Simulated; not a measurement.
# Sb4Fe2, PBE: a self-consistent calculation at fixed positions

Program: an electronic-structure code (development build), plane waves with its own PAW datasets. The cell is a known structure type with other elements put in, then strained and with its atoms displaced. It was generated, and needn't be a real material.

## Input

Lengths are in Å, energies in eV and positions fractional. Keys for the starting density, mixing and convergence are left out.

```yaml
crystal:
  lattice:
    - [5.63738, 0.012934, -0.03883]
    - [0.014556, 6.367713, -0.018329]
    - [-0.020991, -0.008805, 3.030693]
  atoms:
    - { symbol: Sb, position: [0.178034, 0.373927, 0.023394] }
    - { symbol: Sb, position: [0.803421, 0.642017, 0.96969] }
    - { symbol: Sb, position: [0.682878, 0.156153, 0.487026] }
    - { symbol: Sb, position: [0.318044, 0.857265, 0.489052] }
    - { symbol: Fe, position: [0.993887, 0.004087, 0.003512] }
    - { symbol: Fe, position: [0.500308, 0.50174, 0.536371] }
kpoints:
  mp_grid: { grid: [3, 3, 6], shift: [0.5, 0.0, 0.5] }
magnetization:
  spin_polarized: false
scf:
  occupations: { method: fermi_dirac }
  lower_state_search: "off"
hamiltonian:
  pseudopotentials: { kind: paw }
  xc: pbe
basis:
  ecutwfc: 420
```

## Result

- Free energy: -34898.2282 eV per cell, -5816.3714 eV per atom (its zero depends on the PAW datasets)
- Energy extrapolated to zero smearing: -34898.1867 eV per cell
- Valence electrons: 92
- k-points at the start of the run: 27
- Spin: not polarised

Electrons near each atom are the smooth valence density's integral over a sphere (radii in Å: Sb 1.40, Fe 1.40). The spheres may overlap, only waves up to 11 Å⁻¹ are summed, and the values aren't ionic charges.

| Atom | Electrons |
|---|---|
| Sb 1 | 13.36 |
| Sb 2 | 13.42 |
| Sb 3 | 13.38 |
| Sb 4 | 13.34 |
| Fe 5 | 16.11 |
| Fe 6 | 16.40 |

Long-wave Fourier components of the smooth valence density, as its integral over the cell times exp(-iG·r), in electrons:

| h k l | d, Å | Re | Im |
|---|---|---|---|
| 0 1 0 | 6.368 | -1.94 | 0.00 |
| 1 0 0 | 5.637 | -0.74 | 1.18 |
| 1 1 0 | 4.230 | 16.8 | -0.67 |
| 1 -1 0 | 4.211 | 14.7 | 1.16 |
| 0 2 0 | 3.184 | 16.1 | -0.19 |
| 0 0 1 | 3.030 | 0.07 | 1.44 |
| 2 0 0 | 2.818 | -0.78 | -0.51 |
| 1 2 0 | 2.778 | 30.7 | -1.90 |
| 1 -2 0 | 2.767 | -27.9 | -2.72 |
| 0 1 -1 | 2.743 | 3.28 | 4.09 |
| 0 1 1 | 2.730 | -1.12 | -3.09 |
| 1 0 -1 | 2.685 | 36.5 | 2.90 |
| 1 0 1 | 2.654 | 31.4 | -1.53 |
| 2 1 0 | 2.582 | -16.4 | 1.39 |

This state isn't known to be the ground state.
